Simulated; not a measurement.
# NiCl6Pt, LDA +U: a self-consistent calculation at fixed positions

Program: an electronic-structure code (development build), plane waves with its own PAW datasets. The cell is a known structure type with other elements put in, then strained and with its atoms displaced. It was generated, and needn't be a real material.

## Input

Lengths are in Å, energies in eV and positions fractional. Keys for the starting density, mixing and convergence are left out.

```yaml
crystal:
  lattice:
    - [6.048192, 0.069224, 0.17433]
    - [-2.964146, 5.410428, 0.123026]
    - [-2.842866, 2.004893, 5.928649]
  atoms:
    - { symbol: Ni, position: [0.505286, 0.535323, 0.468051], spin: 2.0 }
    - { symbol: Cl, position: [0.189536, 0.051488, 0.750884] }
    - { symbol: Cl, position: [0.824603, 0.396688, 0.741855] }
    - { symbol: Cl, position: [0.605607, 0.756397, 0.74966] }
    - { symbol: Cl, position: [0.725317, 0.903553, 0.237281] }
    - { symbol: Cl, position: [0.065766, 0.616796, 0.249076] }
    - { symbol: Cl, position: [0.379038, 0.226393, 0.276528] }
    - { symbol: Pt, position: [0.968642, 0.907371, 0.048093] }
kpoints:
  mp_grid: { grid: [4, 4, 3], shift: [0.0, 0.0, 0.0] }
magnetization:
  spin_polarized: true
scf:
  occupations: { method: tetrahedron }
hamiltonian:
  pseudopotentials: { kind: paw }
  xc: lda
  hubbard:
    projectors: all-electron-ortho-atomic
    sites:
      - { species: Ni, l: d, u_eff: 2.38 }
      - { species: Cl, l: p, u_eff: 0.0 }
    v: [{ species: [Ni, Cl], l: [d, p], v: 1.35, r_cut: 2.639 }]
basis:
  ecutwfc: 420
```

## Result

- Free energy: -24280.9268 eV per cell, -3035.1159 eV per atom (its zero depends on the PAW datasets)
- Valence electrons: 78
- k-points at the start of the run: 26
- Spin: collinear
- Total spin moment of the cell: about 2.0 μB

Electrons near each atom are the smooth valence density's integral over a sphere (radii in Å: Ni 1.38, Cl 1.28, Pt 1.40). The spheres may overlap, only waves up to 11 Å⁻¹ are summed, and the values aren't ionic charges. The spin moments are the program's own, from other spheres that don't overlap.

| Atom | Electrons | Spin moment, μB |
|---|---|---|
| Ni 1 | 17.28 | 1.23 |
| Cl 2 | 6.06 | 0.04 |
| Cl 3 | 6.07 | 0.15 |
| Cl 4 | 6.02 | 0.12 |
| Cl 5 | 6.23 | 0.09 |
| Cl 6 | 6.90 | 0.04 |
| Cl 7 | 6.03 | 0.07 |
| Pt 8 | 17.39 | 0.03 |

Long-wave Fourier components of the smooth valence density, as its integral over the cell times exp(-iG·r), in electrons:

| h k l | d, Å | Re | Im |
|---|---|---|---|
| 0 0 1 | 5.926 | -2.11 | -7.62 |
| 1 0 0 | 5.223 | -1.14 | 6.06 |
| 0 1 0 | 5.089 | -1.07 | 13.3 |
| 1 -1 -1 | 5.008 | -2.35 | -1.23 |
| 0 1 1 | 4.799 | 30.8 | 4.74 |
| 1 -1 0 | 4.534 | 30.1 | -5.70 |
| 1 0 -1 | 4.405 | 30.8 | 3.62 |
| 1 0 1 | 3.564 | 23.7 | 1.52 |
| 1 -1 -2 | 3.370 | 22.2 | 0.97 |
| 0 1 -1 | 3.320 | 19.6 | 4.29 |
| 1 1 0 | 3.133 | 12.8 | 2.56 |
| 0 1 2 | 3.083 | -2.54 | -3.91 |
| 1 -2 -1 | 3.080 | 10.6 | -5.52 |
| 2 -1 -1 | 3.020 | 15.0 | -4.50 |

This state isn't known to be the ground state.
